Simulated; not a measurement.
# SH2, PBE: a self-consistent calculation at fixed positions

Program: an electronic-structure code (development build), plane waves with its own PAW datasets. The system is an isolated atom, molecule or cluster in a periodic box.

## Input

Lengths are in Å, energies in eV and positions fractional. Keys for the starting density, mixing and convergence are left out.

```yaml
crystal:
  lattice:
    - [9.147906, 0.0, 0.0]
    - [0.0, 9.502707, 0.0]
    - [0.0, 0.0, 10.109884]
  atoms:
    - { symbol: S, position: [0.540409379, 0.558134096, 0.451264754] }
    - { symbol: H, position: [0.459003654, 0.441865904, 0.415328435] }
    - { symbol: H, position: [0.540996346, 0.543026384, 0.584671565] }
kpoints:
  mp_grid: { grid: [1, 1, 1], shift: [0.0, 0.0, 0.0] }
magnetization:
  spin_polarized: false
scf:
  occupations: { method: gaussian, width: 0.0882 }
  lower_state_search: "off"
hamiltonian:
  pseudopotentials: { kind: paw }
  xc: pbe
basis:
  ecutwfc: 420
```

## Result

- Free energy: -934.0310 eV per cell, -311.3437 eV per atom (its zero depends on the PAW datasets)
- Energy extrapolated to zero smearing: -934.0310 eV per cell
- Valence electrons: 8
- k-points at the start of the run: 1
- Spin: not polarised

Electrons near each atom are the smooth valence density's integral over a sphere (radii in Å: S 1.32, H 0.66). The spheres may overlap, only waves up to 11 Å⁻¹ are summed, and the values aren't ionic charges.

| Atom | Electrons |
|---|---|
| S 1 | 5.57 |
| H 2 | 0.72 |
| H 3 | 0.74 |

Long-wave Fourier components of the smooth valence density, as its integral over the cell times exp(-iG·r), in electrons:

| h k l | d, Å | Re | Im |
|---|---|---|---|
| 0 0 1 | 10.110 | -7.00 | -1.74 |
| 0 1 0 | 9.503 | -6.93 | 1.96 |
| 1 0 0 | 9.148 | -7.07 | 1.41 |
| 0 1 1 | 6.924 | 6.41 | -0.26 |
| 0 1 -1 | 6.924 | 5.73 | -3.20 |
| 1 0 1 | 6.783 | 6.41 | 0.27 |
| 1 0 -1 | 6.783 | 5.97 | -2.76 |
| 1 1 0 | 6.590 | 5.62 | -2.95 |
| 1 -1 0 | 6.590 | 6.63 | 0.49 |
| 1 1 1 | 5.521 | -5.39 | 1.46 |
| 1 1 -1 | 5.521 | -4.47 | 3.77 |
| 1 -1 1 | 5.521 | -5.71 | -1.85 |
| 1 -1 -1 | 5.521 | -5.92 | 0.97 |
| 0 0 2 | 5.055 | 4.58 | 2.66 |

This state isn't known to be the ground state.
